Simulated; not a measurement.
# PtCoF6, r2SCAN: a self-consistent calculation at fixed positions

Program: an electronic-structure code (development build), plane waves with its own PAW datasets. The cell is strained, with displaced atoms. It was generated, and needn't be a real material.

## Input

Lengths are in Å, energies in eV and positions fractional. Keys for the starting density, mixing and convergence are left out.

```yaml
crystal:
  lattice:
    - [4.82641, -0.010045, 0.039675]
    - [-2.421904, 4.114277, -0.073587]
    - [0.042327, -2.796641, 4.560424]
  atoms:
    - { symbol: Pt, position: [0.963419, 0.983983, 0.992443] }
    - { symbol: Co, position: [0.508352, 0.981444, 0.489245] }
    - { symbol: F, position: [0.216072, 0.842873, 0.758936] }
    - { symbol: F, position: [0.898696, 0.099517, 0.696425] }
    - { symbol: F, position: [0.689704, 0.560395, 0.787885] }
    - { symbol: F, position: [0.754615, 0.055921, 0.222859] }
    - { symbol: F, position: [0.11152, 0.881543, 0.200475] }
    - { symbol: F, position: [0.34651, 0.467927, 0.217845] }
kpoints:
  mp_grid: { grid: [5, 5, 4], shift: [0.0, 0.5, 0.0] }
magnetization:
  spin_polarized: false
scf:
  occupations: { method: cold, width: 0.1493 }
  lower_state_search: "off"
hamiltonian:
  pseudopotentials: { kind: paw }
  xc: r2scan
basis:
  ecutwfc: 500
```

## Result

- Free energy: -22512.4301 eV per cell, -2814.0538 eV per atom (its zero depends on the PAW datasets)
- Energy extrapolated to zero smearing: -22512.4161 eV per cell
- Valence electrons: 77
- k-points at the start of the run: 51
- Spin: not polarised

Electrons near each atom are the smooth valence density's integral over a sphere (radii in Å: Pt 1.40, Co 1.39, F 0.96). The spheres may overlap, only waves up to 11 Å⁻¹ are summed, and the values aren't ionic charges.

| Atom | Electrons |
|---|---|
| Pt 1 | 21.16 |
| Co 2 | 16.95 |
| F 3 | 6.82 |
| F 4 | 6.78 |
| F 5 | 7.40 |
| F 6 | 7.19 |
| F 7 | 6.97 |
| F 8 | 6.90 |

Long-wave Fourier components of the smooth valence density, as the integral over the cell of the density times exp(-iG·r), in electrons:

| h k l | d, Å | Re | Im |
|---|---|---|---|
| 0 0 1 | 4.523 | 3.37 | -0.31 |
| 1 0 0 | 3.973 | 3.98 | 4.05 |
| 0 1 -1 | 3.960 | 0.59 | 4.08 |
| 1 -1 0 | 3.955 | 4.07 | 5.01 |
| 1 -1 1 | 3.595 | 33.1 | -3.93 |
| 1 0 -1 | 3.541 | 29.2 | -3.25 |
| 0 1 0 | 3.475 | 31.5 | 7.10 |
| 0 1 -2 | 2.649 | 18.5 | 2.30 |
| 1 0 1 | 2.629 | 14.9 | 3.67 |
| 1 -1 -1 | 2.597 | 15.2 | -3.30 |
| 2 -1 0 | 2.413 | 8.75 | 1.80 |
| 1 -2 1 | 2.386 | 6.62 | -4.51 |
| 1 1 -1 | 2.378 | 4.81 | 1.92 |
| 1 -1 2 | 2.303 | -1.11 | 0.76 |

This state isn't known to be the ground state. Spin polarisation was switched off, and a magnetic state may lie much lower.
